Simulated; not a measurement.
# H2OGa2, PBE: a self-consistent calculation at fixed positions

Program: an electronic-structure code (development build), plane waves with its own PAW datasets. The cell is a known structure type with other elements put in, at an estimated volume. It was generated, and needn't be a real material.

## Input

Lengths are in Å, energies in eV and positions fractional. Keys for the starting density, mixing and convergence are left out.

```yaml
crystal:
  lattice:
    - [1.952174, 3.381262, 0.0]
    - [-1.952174, 3.381262, 0.0]
    - [0.0, 0.0, 4.223776]
  atoms:
    - { symbol: H, position: [0.3333, 0.3334, 0.1232] }
    - { symbol: H, position: [0.6667, 0.6666, 0.8768] }
    - { symbol: O, position: [0.0, 0.0, 0.0] }
    - { symbol: Ga, position: [0.3333, 0.3334, 0.468] }
    - { symbol: Ga, position: [0.6667, 0.6666, 0.532] }
kpoints:
  mp_grid: { grid: [5, 5, 4], shift: [0.0, 0.0, 0.5] }
magnetization:
  spin_polarized: false
scf:
  occupations: { method: fermi_dirac }
  lower_state_search: "off"
hamiltonian:
  pseudopotentials: { kind: paw }
  xc: pbe
basis:
  ecutwfc: 420
```

## Result

- Free energy: -8157.3150 eV per cell, -1631.4630 eV per atom (its zero depends on the PAW datasets)
- Energy extrapolated to zero smearing: -8157.2713 eV per cell
- Valence electrons: 34
- k-points at the start of the run: 30
- Spin: not polarised

Electrons near each atom are the smooth valence density's integral over a sphere (radii in Å: H 0.66, O 0.95, Ga 1.40). The spheres may overlap, only waves up to 11 Å⁻¹ are summed, and the values aren't ionic charges.

| Atom | Electrons |
|---|---|
| H 1 | 0.66 |
| H 2 | 0.66 |
| O 3 | 5.24 |
| Ga 4 | 12.47 |
| Ga 5 | 12.47 |

Long-wave Fourier components of the smooth valence density, as its integral over the cell times exp(-iG·r), in electrons:

| h k l | d, Å | Re | Im |
|---|---|---|---|
| 0 0 1 | 4.224 | -14.2 | 0.00 |
| 0 1 0 | 3.381 | -5.60 | 0.00 |
| 1 0 0 | 3.381 | -5.59 | 0.00 |
| 1 1 0 | 3.381 | -5.59 | 0.00 |
| 0 1 1 | 2.640 | 8.12 | 0.00 |
| 0 1 -1 | 2.640 | 15.5 | 0.00 |
| 1 0 1 | 2.640 | 8.11 | 0.00 |
| 1 0 -1 | 2.640 | 15.5 | 0.00 |
| 1 1 1 | 2.640 | 15.5 | 0.00 |
| 1 1 -1 | 2.640 | 8.11 | 0.00 |
| 0 0 2 | 2.112 | 16.3 | 0.00 |
| 1 2 0 | 1.952 | 17.2 | 0.00 |
| 1 -1 0 | 1.952 | 17.2 | 0.00 |
| 2 1 0 | 1.952 | 17.2 | 0.00 |

This state isn't known to be the ground state.
